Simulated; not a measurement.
# Nd2P2O8, revPBE: a self-consistent calculation at fixed positions

Program: an electronic-structure code (development build), plane waves with its own PAW datasets. The cell is a known structure type with other elements put in, at an estimated volume. It was generated, and needn't be a real material.

## Input

Lengths are in Å, energies in eV and positions fractional. Keys for the starting density, mixing and convergence are left out.

```yaml
crystal:
  lattice:
    - [-3.53119928, 3.53119928, 3.09920479]
    - [3.53119928, -3.53119928, 3.09920479]
    - [3.53119928, 3.53119928, -3.09920479]
  atoms:
    - { symbol: Nd, position: [0.875, 0.125, 0.75] }
    - { symbol: Nd, position: [0.125, 0.875, 0.25] }
    - { symbol: P, position: [0.625, 0.375, 0.25] }
    - { symbol: P, position: [0.375, 0.625, 0.75] }
    - { symbol: O, position: [0.6449, 0.2174, 0.4275] }
    - { symbol: O, position: [0.2174, 0.2899, 0.5725] }
    - { symbol: O, position: [0.2899, 0.2174, 0.0725] }
    - { symbol: O, position: [0.2174, 0.6449, 0.9275] }
    - { symbol: O, position: [0.3551, 0.7826, 0.5725] }
    - { symbol: O, position: [0.7826, 0.3551, 0.0725] }
    - { symbol: O, position: [0.7101, 0.7826, 0.9275] }
    - { symbol: O, position: [0.7826, 0.7101, 0.4275] }
kpoints:
  mp_grid: { grid: [4, 4, 4], shift: [0.0, 0.0, 0.0] }
magnetization:
  spin_polarized: false
scf:
  occupations: { method: fermi_dirac, width: 0.0549 }
  lower_state_search: "off"
hamiltonian:
  pseudopotentials: { kind: paw }
  xc: revpbe
basis:
  ecutwfc: 420
```

## Result

- Free energy: -20752.7441 eV per cell, -1729.3953 eV per atom (its zero depends on the PAW datasets)
- Energy extrapolated to zero smearing: -20752.4755 eV per cell
- Valence electrons: 86
- k-points at the start of the run: 13
- Spin: not polarised

Electrons near each atom are the smooth valence density's integral over a sphere (radii in Å: Nd 1.40, P 1.39, O 0.95). The spheres may overlap, only waves up to 11 Å⁻¹ are summed, and the values aren't ionic charges.

| Atom | Electrons |
|---|---|
| Nd 1 | 11.56 |
| Nd 2 | 11.56 |
| P 3 | 8.78 |
| P 4 | 8.78 |
| O 5 | 5.87 |
| O 6 | 5.87 |
| O 7 | 5.87 |
| O 8 | 5.87 |
| O 9 | 5.87 |
| O 10 | 5.87 |
| O 11 | 5.87 |
| O 12 | 5.87 |

Long-wave Fourier components of the smooth valence density, as the integral over the cell of the density times exp(-iG·r), in electrons:

| h k l | d, Å | Re | Im |
|---|---|---|---|
| 0 1 0 | 4.659 | 4.67 | 0.00 |
| 0 1 -1 | 4.659 | -4.67 | 0.00 |
| 1 0 0 | 4.659 | 4.67 | 0.00 |
| 1 0 -1 | 4.659 | 4.67 | 0.00 |
| 1 -1 1 | 3.531 | -27.3 | 0.00 |
| 1 -1 -1 | 3.531 | 27.3 | 0.00 |
| 0 1 1 | 2.814 | -2.83 | 0.00 |
| 0 1 -2 | 2.814 | 2.83 | 0.00 |
| 1 0 1 | 2.814 | 2.83 | 0.00 |
| 1 0 -2 | 2.814 | 2.83 | 0.00 |
| 1 -2 0 | 2.814 | 2.83 | 0.00 |
| 1 -2 1 | 2.814 | 2.83 | 0.00 |
| 2 -1 0 | 2.814 | 2.83 | 0.00 |
| 2 -1 -1 | 2.814 | -2.83 | 0.00 |

A later search on this cell and these settings reached a state 1.8 meV per atom lower, so the state above isn't the ground state. Spin polarisation was switched off, and a magnetic state may lie much lower.
